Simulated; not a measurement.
# Cd2Yb2F12, a composed functional: a self-consistent calculation at fixed positions

Program: an electronic-structure code (development build), plane waves with its own PAW datasets. The cell is a known structure type with other elements put in, then strained and with its atoms displaced. It was generated, and needn't be a real material.

## Input

Lengths are in Å, energies in eV and positions fractional. Keys for the starting density, mixing and convergence are left out.

```yaml
crystal:
  lattice:
    - [5.30261, -0.087931, -0.126378]
    - [-0.087931, 5.138794, -0.111891]
    - [-0.187447, -0.165959, 7.579455]
  atoms:
    - { symbol: Cd, position: [0.990488, 0.995405, 0.495948] }
    - { symbol: Cd, position: [0.005675, 0.008923, 0.997289] }
    - { symbol: Yb, position: [0.495731, 0.499817, 0.747611] }
    - { symbol: Yb, position: [0.498051, 0.500144, 0.252815] }
    - { symbol: F, position: [0.192256, 0.263337, 0.32434] }
    - { symbol: F, position: [0.73632, 0.201112, 0.822467] }
    - { symbol: F, position: [0.799407, 0.730471, 0.322699] }
    - { symbol: F, position: [0.268526, 0.791166, 0.82518] }
    - { symbol: F, position: [0.809075, 0.740723, 0.678373] }
    - { symbol: F, position: [0.273389, 0.808031, 0.171741] }
    - { symbol: F, position: [0.200532, 0.264614, 0.679668] }
    - { symbol: F, position: [0.740403, 0.200028, 0.171284] }
    - { symbol: F, position: [0.350552, 0.690777, 0.500815] }
    - { symbol: F, position: [0.310297, 0.350725, 0.002158] }
    - { symbol: F, position: [0.64853, 0.306756, 0.497321] }
    - { symbol: F, position: [0.687385, 0.648122, 0.004479] }
kpoints:
  mp_grid: { grid: [4, 4, 3], shift: [0.5, 0.0, 0.0] }
magnetization:
  spin_polarized: false
scf:
  occupations: { method: fermi_dirac }
  lower_state_search: standard
hamiltonian:
  pseudopotentials: { kind: paw }
  xc: { exchange: r2scan, correlation: pbe }
basis:
  ecutwfc: 500
```

## Result

- Free energy: -53870.4590 eV per cell, -3366.9037 eV per atom (its zero depends on the PAW datasets)
- Energy extrapolated to zero smearing: -53870.0935 eV per cell
- Valence electrons: 172
- k-points at the start of the run: 24
- Spin: not polarised

Electrons near each atom are the smooth valence density's integral over a sphere (radii in Å: Cd 1.40, Yb 1.40, F 0.96). The spheres may overlap, only waves up to 11 Å⁻¹ are summed, and the values aren't ionic charges.

| Atom | Electrons |
|---|---|
| Cd 1 | 18.55 |
| Cd 2 | 18.46 |
| Yb 3 | 22.22 |
| Yb 4 | 22.19 |
| F 5 | 6.73 |
| F 6 | 6.73 |
| F 7 | 6.79 |
| F 8 | 6.74 |
| F 9 | 6.73 |
| F 10 | 6.72 |
| F 11 | 6.78 |
| F 12 | 6.72 |
| F 13 | 6.74 |
| F 14 | 6.75 |
| F 15 | 6.74 |
| F 16 | 6.73 |

Long-wave Fourier components of the smooth valence density, as its integral over the cell times exp(-iG·r), in electrons:

| h k l | d, Å | Re | Im |
|---|---|---|---|
| 0 0 1 | 7.567 | -0.10 | -0.24 |
| 1 0 0 | 5.295 | -13.4 | -0.38 |
| 0 1 0 | 5.133 | -13.4 | -0.56 |
| 1 0 -1 | 4.444 | -2.22 | -1.66 |
| 0 1 -1 | 4.339 | 2.30 | -1.08 |
| 1 0 1 | 4.241 | -0.76 | -1.44 |
| 0 1 1 | 4.162 | 2.04 | -1.45 |
| 0 0 2 | 3.784 | -10.6 | 0.83 |
| 1 -1 0 | 3.752 | 69.8 | 2.17 |
| 1 1 0 | 3.622 | 69.2 | 0.08 |
| 1 -1 -1 | 3.365 | -2.34 | 0.57 |
| 1 -1 1 | 3.359 | -3.13 | -0.24 |
| 1 1 -1 | 3.354 | 3.77 | -3.44 |
| 1 1 1 | 3.187 | -0.11 | -2.67 |

This state isn't known to be the ground state.
